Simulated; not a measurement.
# Ge4Ce2Ag4, r2SCAN: a self-consistent calculation at fixed positions

Program: an electronic-structure code (development build), plane waves with its own PAW datasets. The cell matches entry 1509772 of the Crystallography Open Database, at 1.050 times its volume per atom.

## Input

Lengths are in Å, energies in eV and positions fractional. Keys for the starting density, mixing and convergence are left out.

```yaml
crystal:
  lattice:
    - [0.0, 0.0, 11.15952387]
    - [4.37030534, 0.0, 0.0]
    - [0.0, 4.37030534, 0.0]
  atoms:
    - { symbol: Ge, position: [0.38, 0.0, 0.0] }
    - { symbol: Ge, position: [0.88, 0.5, 0.5] }
    - { symbol: Ge, position: [0.12, 0.5, 0.5] }
    - { symbol: Ge, position: [0.62, 0.0, 0.0] }
    - { symbol: Ce, position: [0.0, 0.0, 0.0], spin: 1.0 }
    - { symbol: Ce, position: [0.5, 0.5, 0.5], spin: 1.0 }
    - { symbol: Ag, position: [0.25, 0.0, 0.5] }
    - { symbol: Ag, position: [0.75, 0.5, 0.0] }
    - { symbol: Ag, position: [0.25, 0.5, 0.0] }
    - { symbol: Ag, position: [0.75, 0.0, 0.5] }
kpoints:
  mp_grid: { grid: [2, 4, 4], shift: [0.5, 0.5, 0.5] }
magnetization:
  spin_polarized: true
scf:
  occupations: { method: methfessel_paxton, width: 0.2512 }
hamiltonian:
  pseudopotentials: { kind: paw }
  xc: r2scan
basis:
  ecutwfc: 500
```

## Result

- Free energy: -60810.9155 eV per cell, -6081.0915 eV per atom (its zero depends on the PAW datasets)
- Energy extrapolated to zero smearing: -60810.9272 eV per cell
- Valence electrons: 156
- k-points at the start of the run: 16 (the crystal's symmetry wasn't imposed)
- Spin: collinear
- Total spin moment of the cell: about 2.1 μB

Electrons near each atom are the smooth valence density's integral over a sphere (radii in Å: Ge 1.40, Ce 1.40, Ag 1.40). The spheres may overlap, only waves up to 11 Å⁻¹ are summed, and the values aren't ionic charges. The spin moments are the program's own, from other spheres that don't overlap.

| Atom | Electrons | Spin moment, μB |
|---|---|---|
| Ge 1 | 13.04 | -0.01 |
| Ge 2 | 13.04 | -0.01 |
| Ge 3 | 13.04 | -0.01 |
| Ge 4 | 13.04 | -0.01 |
| Ce 5 | 9.19 | 1.06 |
| Ce 6 | 9.19 | 1.06 |
| Ag 7 | 18.21 | 0.00 |
| Ag 8 | 18.21 | 0.00 |
| Ag 9 | 18.21 | 0.00 |
| Ag 10 | 18.21 | 0.00 |

Long-wave Fourier components of the smooth valence density, as its integral over the cell times exp(-iG·r), in electrons:

| h k l | d, Å | Re | Im |
|---|---|---|---|
| 2 0 0 | 5.580 | -46.2 | 0.00 |
| 1 0 1 | 4.069 | -19.2 | 0.00 |
| 1 0 -1 | 4.069 | -19.2 | 0.00 |
| 1 1 0 | 4.069 | -19.2 | 0.00 |
| 1 -1 0 | 4.069 | -19.2 | 0.00 |
| 0 1 1 | 3.090 | -2.88 | 0.00 |
| 0 1 -1 | 3.090 | -2.88 | 0.00 |
| 3 0 1 | 2.833 | 32.1 | 0.00 |
| 3 0 -1 | 2.833 | 32.1 | 0.00 |
| 3 1 0 | 2.833 | 32.1 | 0.00 |
| 3 -1 0 | 2.833 | 32.1 | 0.00 |
| 4 0 0 | 2.790 | 18.8 | 0.00 |
| 2 1 1 | 2.703 | 56.3 | 0.00 |
| 2 1 -1 | 2.703 | 56.3 | 0.00 |

This state isn't known to be the ground state. An open f shell has many self-consistent states, and a run often ends in a higher one.
